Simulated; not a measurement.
# S2Dy2F2, BLYP: a self-consistent calculation at fixed positions

Program: an electronic-structure code (development build), plane waves with its own PAW datasets. The cell is a known structure type with other elements put in, at an estimated volume. It was generated, and needn't be a real material.

## Input

Lengths are in Å, energies in eV and positions fractional. Keys for the starting density, mixing and convergence are left out.

```yaml
crystal:
  lattice:
    - [3.8952529, 0.0, 0.0]
    - [0.0, 3.8952529, 0.0]
    - [0.0, 0.0, 6.81474871]
  atoms:
    - { symbol: S, position: [0.25, 0.25, 0.6485] }
    - { symbol: S, position: [0.75, 0.75, 0.3515] }
    - { symbol: Dy, position: [0.25, 0.25, 0.231] }
    - { symbol: Dy, position: [0.75, 0.75, 0.769] }
    - { symbol: F, position: [0.75, 0.25, 0.0] }
    - { symbol: F, position: [0.25, 0.75, 0.0] }
kpoints:
  mp_grid: { grid: [5, 5, 3], shift: [0.5, 0.5, 0.0] }
magnetization:
  spin_polarized: false
scf:
  occupations: { method: fermi_dirac, width: 0.0419 }
  lower_state_search: "off"
hamiltonian:
  pseudopotentials: { kind: paw }
  xc: blyp
basis:
  ecutwfc: 420
```

## Result

- Free energy: -24693.2322 eV per cell, -4115.5387 eV per atom (its zero depends on the PAW datasets)
- Energy extrapolated to zero smearing: -24693.0812 eV per cell
- Valence electrons: 66
- k-points at the start of the run: 12
- Spin: not polarised

Electrons near each atom are the smooth valence density's integral over a sphere (radii in Å: S 1.32, Dy 1.40, F 0.96). The spheres may overlap, only waves up to 11 Å⁻¹ are summed, and the values aren't ionic charges.

| Atom | Electrons |
|---|---|
| S 1 | 5.37 |
| S 2 | 5.37 |
| Dy 3 | 17.75 |
| Dy 4 | 17.75 |
| F 5 | 6.72 |
| F 6 | 6.72 |

Long-wave Fourier components of the smooth valence density, as its integral over the cell times exp(-iG·r), in electrons:

| h k l | d, Å | Re | Im |
|---|---|---|---|
| 0 0 1 | 6.815 | 11.4 | 0.00 |
| 0 0 2 | 3.407 | -16.9 | 0.00 |
| 0 1 1 | 3.382 | -21.9 | 0.00 |
| 0 1 -1 | 3.382 | 21.9 | 0.00 |
| 1 0 1 | 3.382 | -21.9 | 0.00 |
| 1 0 -1 | 3.382 | 21.9 | 0.00 |
| 1 1 0 | 2.754 | -17.8 | 0.00 |
| 1 -1 0 | 2.754 | 17.8 | 0.00 |
| 0 1 2 | 2.565 | -8.97 | 0.00 |
| 0 1 -2 | 2.565 | 8.97 | 0.00 |
| 1 0 2 | 2.565 | -8.97 | 0.00 |
| 1 0 -2 | 2.565 | 8.97 | 0.00 |
| 1 1 1 | 2.554 | 9.65 | 0.00 |
| 1 1 -1 | 2.554 | 9.65 | 0.00 |

A later search on this cell and these settings reached a state 32 meV per atom lower, so the state above isn't the ground state.
